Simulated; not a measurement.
# Bi2Te2O8, r2SCAN: a self-consistent calculation at fixed positions

Program: an electronic-structure code (development build), plane waves with its own PAW datasets. The cell is disordered. It was generated, and needn't be a real material.

## Input

Lengths are in Å, energies in eV and positions fractional. Keys for the starting density, mixing and convergence are left out.

```yaml
crystal:
  lattice:
    - [5.552131, 0.513971, 1.071322]
    - [-0.064624, 4.53761, -0.06061]
    - [-0.478042, 1.811395, 7.0002]
  atoms:
    - { symbol: Bi, position: [0.712909, 0.697545, 0.872718] }
    - { symbol: Bi, position: [0.022633, 0.569613, 0.231337] }
    - { symbol: Te, position: [0.714443, 0.018951, 0.441208] }
    - { symbol: Te, position: [0.364549, 0.508201, 0.555929] }
    - { symbol: O, position: [0.497862, 0.185764, 0.95306] }
    - { symbol: O, position: [0.09807, 0.92433, 0.664845] }
    - { symbol: O, position: [0.468453, 0.693239, 0.201008] }
    - { symbol: O, position: [0.014144, 0.279041, 0.786205] }
    - { symbol: O, position: [0.219238, 0.951214, 0.931652] }
    - { symbol: O, position: [0.807063, 0.453707, 0.579435] }
    - { symbol: O, position: [0.233902, 0.50272, 0.90283] }
    - { symbol: O, position: [0.249417, 0.066947, 0.181473] }
kpoints:
  mp_grid: { grid: [3, 4, 3], shift: [0.0, 0.0, 0.0] }
magnetization:
  spin_polarized: false
scf:
  occupations: { method: fermi_dirac }
  lower_state_search: "off"
hamiltonian:
  pseudopotentials: { kind: paw }
  xc: r2scan
basis:
  ecutwfc: 500
```

## Result

- Free energy: -43329.5744 eV per cell, -3610.7979 eV per atom (its zero depends on the PAW datasets)
- Energy extrapolated to zero smearing: -43329.4245 eV per cell
- Valence electrons: 110
- k-points at the start of the run: 19
- Spin: not polarised

Electrons near each atom are the smooth valence density's integral over a sphere (radii in Å: Bi 1.40, Te 1.40, O 0.95). The spheres may overlap, only waves up to 11 Å⁻¹ are summed, and the values aren't ionic charges.

| Atom | Electrons |
|---|---|
| Bi 1 | 12.45 |
| Bi 2 | 12.55 |
| Te 3 | 13.93 |
| Te 4 | 13.71 |
| O 5 | 5.34 |
| O 6 | 5.36 |
| O 7 | 5.40 |
| O 8 | 5.30 |
| O 9 | 5.26 |
| O 10 | 5.47 |
| O 11 | 5.33 |
| O 12 | 5.32 |

Long-wave Fourier components of the smooth valence density, as its integral over the cell times exp(-iG·r), in electrons:

| h k l | d, Å | Re | Im |
|---|---|---|---|
| 0 0 1 | 6.982 | -3.23 | 5.96 |
| 1 0 0 | 5.617 | -0.01 | -3.07 |
| 1 0 1 | 4.675 | 0.06 | -10.3 |
| 0 1 0 | 4.404 | -9.55 | 9.12 |
| 0 1 1 | 4.186 | 5.46 | 1.03 |
| 1 0 -1 | 4.128 | 2.82 | -9.55 |
| 1 1 1 | 3.560 | -7.77 | -7.70 |
| 1 1 0 | 3.539 | -5.35 | 4.66 |
| 0 0 2 | 3.491 | 4.33 | 5.23 |
| 1 -1 0 | 3.397 | 1.89 | 6.98 |
| 0 1 -1 | 3.389 | -1.51 | 6.88 |
| 1 -1 -1 | 3.184 | 1.10 | -28.5 |
| 1 0 2 | 3.149 | -32.7 | 2.92 |
| 0 1 2 | 3.106 | 3.88 | 2.63 |

This state isn't known to be the ground state.
